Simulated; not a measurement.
# Si2DyAl2, PBE: a self-consistent calculation at fixed positions

Program: an electronic-structure code (development build), plane waves with its own PAW datasets. The cell is strained, with displaced atoms. It was generated, and needn't be a real material.

## Input

Lengths are in Å, energies in eV and positions fractional. Keys for the starting density, mixing and convergence are left out.

```yaml
crystal:
  lattice:
    - [4.203533, 0.001078, 0.005045]
    - [-2.100833, 3.650208, -0.006216]
    - [0.007919, -0.006694, 6.636894]
  atoms:
    - { symbol: Si, position: [0.343786, 0.643477, 0.251591] }
    - { symbol: Si, position: [0.626552, 0.271648, 0.727251] }
    - { symbol: Dy, position: [0.969331, 0.966063, 0.0119], spin: 5.0 }
    - { symbol: Al, position: [0.322602, 0.648266, 0.645344] }
    - { symbol: Al, position: [0.695211, 0.359445, 0.339685] }
kpoints:
  mp_grid: { grid: [5, 5, 3], shift: [0.0, 0.0, 0.0] }
magnetization:
  spin_polarized: true
scf:
  occupations: { method: tetrahedron }
hamiltonian:
  pseudopotentials: { kind: paw }
  xc: pbe
basis:
  ecutwfc: 420
```

## Result

- Free energy: -12953.5599 eV per cell, -2590.7120 eV per atom (its zero depends on the PAW datasets)
- Valence electrons: 34
- k-points at the start of the run: 38
- Spin: collinear
- Total spin moment of the cell: about 4.5 μB

Electrons near each atom are the smooth valence density's integral over a sphere (radii in Å: Si 1.40, Dy 1.40, Al 1.40). The spheres may overlap, only waves up to 11 Å⁻¹ are summed, and the values aren't ionic charges. The spin moments are the program's own, from other spheres that don't overlap.

| Atom | Electrons | Spin moment, μB |
|---|---|---|
| Si 1 | 3.56 | -0.02 |
| Si 2 | 3.49 | -0.01 |
| Dy 3 | 17.86 | 4.55 |
| Al 4 | 2.17 | -0.01 |
| Al 5 | 2.21 | -0.01 |

Long-wave Fourier components of the smooth valence density, as its integral over the cell times exp(-iG·r), in electrons:

| h k l | d, Å | Re | Im |
|---|---|---|---|
| 0 0 1 | 6.637 | 14.8 | -1.48 |
| 0 1 0 | 3.651 | 11.4 | 2.66 |
| 1 0 0 | 3.644 | 11.0 | 2.57 |
| 1 -1 0 | 3.642 | 11.7 | 0.04 |
| 0 0 2 | 3.318 | 9.99 | -2.48 |
| 0 1 -1 | 3.201 | 11.5 | 3.17 |
| 1 -1 1 | 3.197 | 15.0 | -1.54 |
| 0 1 1 | 3.196 | 15.0 | 2.67 |
| 1 0 1 | 3.196 | 12.4 | 1.23 |
| 1 0 -1 | 3.193 | 14.1 | 3.62 |
| 1 -1 -1 | 3.189 | 12.2 | 1.18 |
| 0 1 -2 | 2.458 | 10.5 | 3.91 |
| 1 -1 2 | 2.457 | 11.1 | -1.81 |
| 1 0 2 | 2.455 | 11.3 | 0.65 |

This state isn't known to be the ground state. An open f shell has many self-consistent states, and a run often ends in a higher one.
